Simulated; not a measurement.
# CeS, r2SCAN: a self-consistent calculation at fixed positions

Program: an electronic-structure code (development build), plane waves with its own PAW datasets. The cell is a known structure type with other elements put in, then strained and with its atoms displaced. It was generated, and needn't be a real material.

## Input

Lengths are in Å, energies in eV and positions fractional. Keys for the starting density, mixing and convergence are left out.

```yaml
crystal:
  lattice:
    - [0.019203, 2.858858, 2.850666]
    - [2.842938, -0.01119, 2.881059]
    - [2.892982, 2.939296, -0.061235]
  atoms:
    - { symbol: Ce, position: [0.99213, 0.007435, 0.998915] }
    - { symbol: S, position: [0.443677, 0.508518, 0.525902] }
kpoints:
  mp_grid: { grid: [6, 5, 5], shift: [0.5, 0.0, 0.0] }
magnetization:
  spin_polarized: true
scf:
  occupations: { method: fermi_dirac, width: 0.078 }
hamiltonian:
  pseudopotentials: { kind: paw }
  xc: r2scan
basis:
  ecutwfc: 500
```

## Result

- Free energy: -7500.1166 eV per cell, -3750.0583 eV per atom (its zero depends on the PAW datasets)
- Energy extrapolated to zero smearing: -7500.0955 eV per cell
- Valence electrons: 18
- k-points at the start of the run: 75
- Spin: collinear
- Total spin moment of the cell: about 1.1 μB

Electrons near each atom are the smooth valence density's integral over a sphere (radii in Å: Ce 1.40, S 1.32). The spheres may overlap, only waves up to 11 Å⁻¹ are summed, and the values aren't ionic charges. The spin moments are the program's own, from other spheres that don't overlap.

| Atom | Electrons | Spin moment, μB |
|---|---|---|
| Ce 1 | 9.38 | 0.96 |
| S 2 | 5.51 | -0.02 |

Long-wave Fourier components of the smooth valence density, as the integral over the cell of the density times exp(-iG·r), in electrons:

| h k l | d, Å | Re | Im |
|---|---|---|---|
| 0 0 1 | 3.406 | 2.36 | 0.58 |
| 0 1 0 | 3.328 | 2.24 | -0.08 |
| 1 1 1 | 3.312 | 2.26 | -0.38 |
| 1 0 0 | 3.283 | 2.40 | -0.82 |
| 1 0 1 | 2.903 | 6.81 | 0.73 |
| 1 1 0 | 2.895 | 6.72 | 0.76 |
| 0 1 1 | 2.858 | 6.60 | -0.69 |
| 0 1 -1 | 2.083 | 2.80 | 0.01 |
| 1 1 2 | 2.061 | 2.68 | 0.00 |
| 1 0 -1 | 2.044 | 2.44 | 0.52 |
| 1 2 1 | 2.024 | 2.47 | 0.01 |
| 2 1 1 | 2.018 | 2.34 | 0.50 |
| 1 -1 0 | 2.013 | 2.32 | 0.49 |
| 1 0 2 | 1.776 | 0.47 | 0.06 |

A later search on this cell and these settings reached a state 2.3 meV per atom lower, so the state above isn't the ground state. An open f shell has many self-consistent states, and a run often ends in a higher one.
